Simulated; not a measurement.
# Si4Sr8, a composed functional: a self-consistent calculation at fixed positions

Program: an electronic-structure code (development build), plane waves with its own PAW datasets. The cell is a known structure type with other elements put in, at an estimated volume. It was generated, and needn't be a real material.

## Input

Lengths are in Å, energies in eV and positions fractional. Keys for the starting density, mixing and convergence are left out.

```yaml
crystal:
  lattice:
    - [7.996834, 0.0, 0.0]
    - [0.0, 5.067049, 0.0]
    - [0.0, 0.0, 9.409252]
  atoms:
    - { symbol: Si, position: [0.245, 0.25, 0.102] }
    - { symbol: Si, position: [0.255, 0.75, 0.602] }
    - { symbol: Si, position: [0.745, 0.25, 0.398] }
    - { symbol: Si, position: [0.755, 0.75, 0.898] }
    - { symbol: Sr, position: [0.982, 0.25, 0.676] }
    - { symbol: Sr, position: [0.518, 0.75, 0.176] }
    - { symbol: Sr, position: [0.482, 0.25, 0.824] }
    - { symbol: Sr, position: [0.018, 0.75, 0.324] }
    - { symbol: Sr, position: [0.848, 0.25, 0.077] }
    - { symbol: Sr, position: [0.652, 0.75, 0.577] }
    - { symbol: Sr, position: [0.348, 0.25, 0.423] }
    - { symbol: Sr, position: [0.152, 0.75, 0.923] }
kpoints:
  mp_grid: { grid: [3, 4, 2], shift: [0.0, 0.0, 0.0] }
magnetization:
  spin_polarized: false
scf:
  occupations: { method: gaussian, width: 0.2644 }
  lower_state_search: "off"
hamiltonian:
  pseudopotentials: { kind: paw }
  xc: { exchange: r2scan, correlation: pbe }
basis:
  ecutwfc: 500
```

## Result

- Free energy: -31000.4314 eV per cell, -2583.3693 eV per atom (its zero depends on the PAW datasets)
- Energy extrapolated to zero smearing: -31000.4307 eV per cell
- Valence electrons: 96
- k-points at the start of the run: 12
- Spin: not polarised

Electrons near each atom are the smooth valence density's integral over a sphere (radii in Å: Si 1.40, Sr 1.40). The spheres may overlap, only waves up to 11 Å⁻¹ are summed, and the values aren't ionic charges.

| Atom | Electrons |
|---|---|
| Si 1 | 3.18 |
| Si 2 | 3.18 |
| Si 3 | 3.18 |
| Si 4 | 3.18 |
| Sr 5 | 8.00 |
| Sr 6 | 8.00 |
| Sr 7 | 8.00 |
| Sr 8 | 8.00 |
| Sr 9 | 8.08 |
| Sr 10 | 8.08 |
| Sr 11 | 8.08 |
| Sr 12 | 8.08 |

Long-wave Fourier components of the smooth valence density, as its integral over the cell times exp(-iG·r), in electrons:

| h k l | d, Å | Re | Im |
|---|---|---|---|
| 1 0 1 | 6.093 | 2.46 | 0.00 |
| 1 0 -1 | 6.093 | 2.46 | 0.00 |
| 0 0 2 | 4.705 | 2.33 | 0.00 |
| 0 1 1 | 4.461 | 5.19 | 0.00 |
| 0 1 -1 | 4.461 | -5.19 | 0.00 |
| 1 0 2 | 4.055 | 10.2 | 0.00 |
| 1 0 -2 | 4.055 | -10.2 | 0.00 |
| 2 0 0 | 3.998 | 6.80 | 0.00 |
| 1 1 1 | 3.896 | 9.30 | 0.00 |
| 1 1 -1 | 3.896 | 9.30 | 0.00 |
| 1 -1 1 | 3.896 | -9.30 | 0.00 |
| 1 -1 -1 | 3.896 | -9.30 | 0.00 |
| 2 0 1 | 3.680 | 5.14 | 0.00 |
| 2 0 -1 | 3.680 | -5.14 | 0.00 |

This state isn't known to be the ground state.
